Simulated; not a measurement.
# O2Te4Ga4, a composed functional: a self-consistent calculation at fixed positions

Program: an electronic-structure code (development build), plane waves with its own PAW datasets. The cell is a known structure type with other elements put in, at an estimated volume. It was generated, and needn't be a real material.

## Input

Lengths are in Å, energies in eV and positions fractional. Keys for the starting density, mixing and convergence are left out.

```yaml
crystal:
  lattice:
    - [5.221404, 4.536151, 0.0]
    - [5.221404, -4.536151, 0.0]
    - [0.783424, 0.0, -5.645868]
  atoms:
    - { symbol: O, position: [0.392, 0.392, 0.697] }
    - { symbol: O, position: [0.608, 0.608, 0.303] }
    - { symbol: Te, position: [0.854, 0.496, 0.801] }
    - { symbol: Te, position: [0.504, 0.146, 0.199] }
    - { symbol: Te, position: [0.146, 0.504, 0.199] }
    - { symbol: Te, position: [0.496, 0.854, 0.801] }
    - { symbol: Ga, position: [0.2964, 0.7036, 0.5] }
    - { symbol: Ga, position: [0.7036, 0.2964, 0.5] }
    - { symbol: Ga, position: [0.2167, 0.2167, 0.9857] }
    - { symbol: Ga, position: [0.7833, 0.7833, 0.0143] }
kpoints:
  mp_grid: { grid: [2, 2, 2], shift: [0, 0, 0] }
magnetization:
  spin_polarized: false
scf:
  occupations: { method: fermi_dirac }
hamiltonian:
  pseudopotentials: { kind: paw }
  xc:
    exchange: pbe
    correlation: pbe
    exx: { coeff: 0.134, omega: 0.208 }
basis:
  ecutwfc: 420
```

## Result

The hybrid ran on the mesh above. Its free energy and density were then corrected to a 3×3×3 mesh, by adding the change that a PBE run showed between the two meshes.

- Free energy: -44188.2106 eV per cell, -4418.8211 eV per atom (its zero depends on the PAW datasets)
- Valence electrons: 128
- k-points at the start of the run: 6
- Spin: not polarised

Electrons near each atom are the smooth valence density's integral over a sphere (radii in Å: O 0.95, Te 1.40, Ga 1.40). The spheres may overlap, only waves up to 11 Å⁻¹ are summed, and the values aren't ionic charges.

| Atom | Electrons |
|---|---|
| O 1 | 5.44 |
| O 2 | 5.44 |
| Te 3 | 14.12 |
| Te 4 | 14.12 |
| Te 5 | 14.12 |
| Te 6 | 14.12 |
| Ga 7 | 11.70 |
| Ga 8 | 11.70 |
| Ga 9 | 12.09 |
| Ga 10 | 12.09 |

Long-wave Fourier components of the smooth valence density, as its integral over the cell times exp(-iG·r), in electrons:

| h k l | d, Å | Re | Im |
|---|---|---|---|
| 0 1 0 | 6.821 | -22.0 | 0.00 |
| 1 0 0 | 6.821 | -22.0 | 0.00 |
| 0 0 1 | 5.646 | 13.1 | 0.00 |
| 1 1 0 | 5.172 | -26.4 | 0.00 |
| 0 1 1 | 4.557 | 0.62 | 0.00 |
| 1 0 1 | 4.557 | 0.62 | 0.00 |
| 1 -1 0 | 4.536 | -16.5 | 0.00 |
| 0 1 -1 | 4.168 | 19.1 | 0.00 |
| 1 0 -1 | 4.168 | 19.1 | 0.00 |
| 1 1 1 | 4.105 | -22.0 | 0.00 |
| 1 1 -1 | 3.577 | -70.2 | 0.00 |
| 1 -1 1 | 3.536 | 24.1 | 0.00 |
| 1 -1 -1 | 3.536 | 24.1 | 0.00 |
| 0 2 0 | 3.410 | -16.3 | 0.00 |

This state isn't known to be the ground state.
